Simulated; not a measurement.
# F6FeNb, r2SCAN: a self-consistent calculation at fixed positions

Program: an electronic-structure code (development build), plane waves with its own PAW datasets. The cell is strained, with displaced atoms. It was generated, and needn't be a real material.

## Input

Lengths are in Å, energies in eV and positions fractional. Keys for the starting density, mixing and convergence are left out.

```yaml
crystal:
  lattice:
    - [2.830458, 4.812034, -0.062255]
    - [-2.604878, 4.681795, -0.036589]
    - [-0.097629, -3.214494, 4.756931]
  atoms:
    - { symbol: F, position: [0.355493, 0.171477, 0.251925] }
    - { symbol: F, position: [0.746922, 0.362836, 0.280445] }
    - { symbol: F, position: [0.175765, 0.72172, 0.269169] }
    - { symbol: F, position: [0.630217, 0.836414, 0.744282] }
    - { symbol: F, position: [0.266645, 0.647937, 0.748861] }
    - { symbol: F, position: [0.825704, 0.246119, 0.733692] }
    - { symbol: Fe, position: [0.993852, 0.993824, 0.996404] }
    - { symbol: Nb, position: [0.505663, 0.49896, 0.49836] }
kpoints:
  mp_grid: { grid: [4, 4, 4], shift: [0.5, 0.5, 0.0] }
magnetization:
  spin_polarized: true
scf:
  occupations: { method: fermi_dirac }
hamiltonian:
  pseudopotentials: { kind: paw }
  xc: r2scan
basis:
  ecutwfc: 500
```

## Result

- Free energy: -13913.4445 eV per cell, -1739.1806 eV per atom (its zero depends on the PAW datasets)
- Energy extrapolated to zero smearing: -13913.4132 eV per cell
- Valence electrons: 71
- k-points at the start of the run: 32
- Spin: collinear
- Total spin moment of the cell: about 3.0 μB

Electrons near each atom are the smooth valence density's integral over a sphere (radii in Å: F 0.96, Fe 1.40, Nb 1.40). The spheres may overlap, only waves up to 11 Å⁻¹ are summed, and the values aren't ionic charges. The spin moments are the program's own, from other spheres that don't overlap.

| Atom | Electrons | Spin moment, μB |
|---|---|---|
| F 1 | 6.79 | 0.01 |
| F 2 | 6.78 | 0.00 |
| F 3 | 6.82 | 0.01 |
| F 4 | 6.80 | 0.01 |
| F 5 | 6.75 | 0.02 |
| F 6 | 6.79 | 0.02 |
| Fe 7 | 15.02 | 3.35 |
| Nb 8 | 12.27 | -0.35 |

Long-wave Fourier components of the smooth valence density, as its integral over the cell times exp(-iG·r), in electrons:

| h k l | d, Å | Re | Im |
|---|---|---|---|
| 0 0 1 | 4.723 | 1.13 | 0.37 |
| 1 0 0 | 4.532 | 0.88 | 0.43 |
| 1 1 -1 | 4.525 | 0.64 | 0.27 |
| 0 1 0 | 4.388 | 1.61 | 0.46 |
| 1 0 -1 | 4.015 | 28.8 | -0.45 |
| 1 1 0 | 3.904 | 29.2 | 0.74 |
| 0 1 -1 | 3.874 | 29.5 | -0.92 |
| 1 1 -2 | 2.866 | 10.6 | -1.95 |
| 1 0 1 | 2.828 | 9.93 | -1.22 |
| 0 1 1 | 2.807 | 10.8 | 2.83 |
| 2 1 -1 | 2.790 | 5.18 | 0.90 |
| 1 -1 0 | 2.715 | 2.92 | 1.08 |
| 1 2 -1 | 2.677 | 3.03 | -0.67 |
| 1 0 -2 | 2.462 | 7.17 | 0.64 |

This state isn't known to be the ground state.
